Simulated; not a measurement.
# O8Tb4, a composed functional: a self-consistent calculation at fixed positions

Program: an electronic-structure code (development build), plane waves with its own PAW datasets. The cell is strained, with displaced atoms. It was generated, and needn't be a real material.

## Input

Lengths are in Å, energies in eV and positions fractional. Keys for the starting density, mixing and convergence are left out.

```yaml
crystal:
  lattice:
    - [-5.156249, 2.578895, 2.57693]
    - [2.579033, -2.579792, 5.156573]
    - [2.578105, 2.578858, -3.0e-06]
  atoms:
    - { symbol: O, position: [0.145673, 0.188899, 0.604703] }
    - { symbol: O, position: [0.138125, 0.699254, 0.026546] }
    - { symbol: O, position: [0.633598, 0.942968, 0.8154] }
    - { symbol: O, position: [0.612747, 0.448127, 0.265699] }
    - { symbol: O, position: [0.365597, 0.566108, 0.623358] }
    - { symbol: O, position: [0.367123, 0.092227, 0.16908] }
    - { symbol: O, position: [0.858951, 0.284469, 0.908984] }
    - { symbol: O, position: [0.873114, 0.782359, 0.416185] }
    - { symbol: Tb, position: [0.978784, 0.002335, 0.022752] }
    - { symbol: Tb, position: [0.005098, 0.493136, 0.505997] }
    - { symbol: Tb, position: [0.478897, 0.741, 0.224484] }
    - { symbol: Tb, position: [0.50375, 0.269167, 0.722977] }
kpoints:
  mp_grid: { grid: [3, 3, 5], shift: [0.0, 0.5, 0.0] }
magnetization:
  spin_polarized: false
scf:
  occupations: { method: fermi_dirac }
  lower_state_search: "off"
hamiltonian:
  pseudopotentials: { kind: paw }
  xc: { exchange: { b88: 0.63, slater: 0.37 }, correlation: pbe }
basis:
  ecutwfc: 420
```

## Result

- Free energy: -43908.0625 eV per cell, -3659.0052 eV per atom (its zero depends on the PAW datasets)
- Energy extrapolated to zero smearing: -43906.9765 eV per cell
- Valence electrons: 124
- k-points at the start of the run: 23
- Spin: not polarised

Electrons near each atom are the smooth valence density's integral over a sphere (radii in Å: O 0.95, Tb 1.40). The spheres may overlap, only waves up to 11 Å⁻¹ are summed, and the values aren't ionic charges.

| Atom | Electrons |
|---|---|
| O 1 | 5.65 |
| O 2 | 5.69 |
| O 3 | 5.66 |
| O 4 | 5.69 |
| O 5 | 5.74 |
| O 6 | 5.60 |
| O 7 | 5.72 |
| O 8 | 5.64 |
| Tb 9 | 17.37 |
| Tb 10 | 17.26 |
| Tb 11 | 17.40 |
| Tb 12 | 17.43 |

Long-wave Fourier components of the smooth valence density, as its integral over the cell times exp(-iG·r), in electrons:

| h k l | d, Å | Re | Im |
|---|---|---|---|
| 0 1 0 | 6.220 | -3.11 | -1.35 |
| 1 0 0 | 5.954 | -1.01 | -1.03 |
| 1 -1 0 | 4.733 | 1.72 | 2.51 |
| 1 1 0 | 3.969 | 4.80 | 3.08 |
| 0 0 1 | 3.487 | 0.95 | -0.25 |
| 1 0 -1 | 3.486 | 1.14 | 2.22 |
| 0 1 -1 | 3.110 | 1.46 | 3.14 |
| 0 2 0 | 3.110 | -2.99 | -1.75 |
| 1 -1 -1 | 3.110 | 1.11 | 5.86 |
| 1 -2 0 | 2.978 | 44.4 | 3.92 |
| 1 1 -1 | 2.977 | 45.9 | 0.23 |
| 0 1 1 | 2.977 | 49.8 | 1.82 |
| 2 0 0 | 2.977 | 41.7 | 4.90 |
| 2 -1 0 | 2.889 | -0.72 | 3.21 |

This state isn't known to be the ground state.
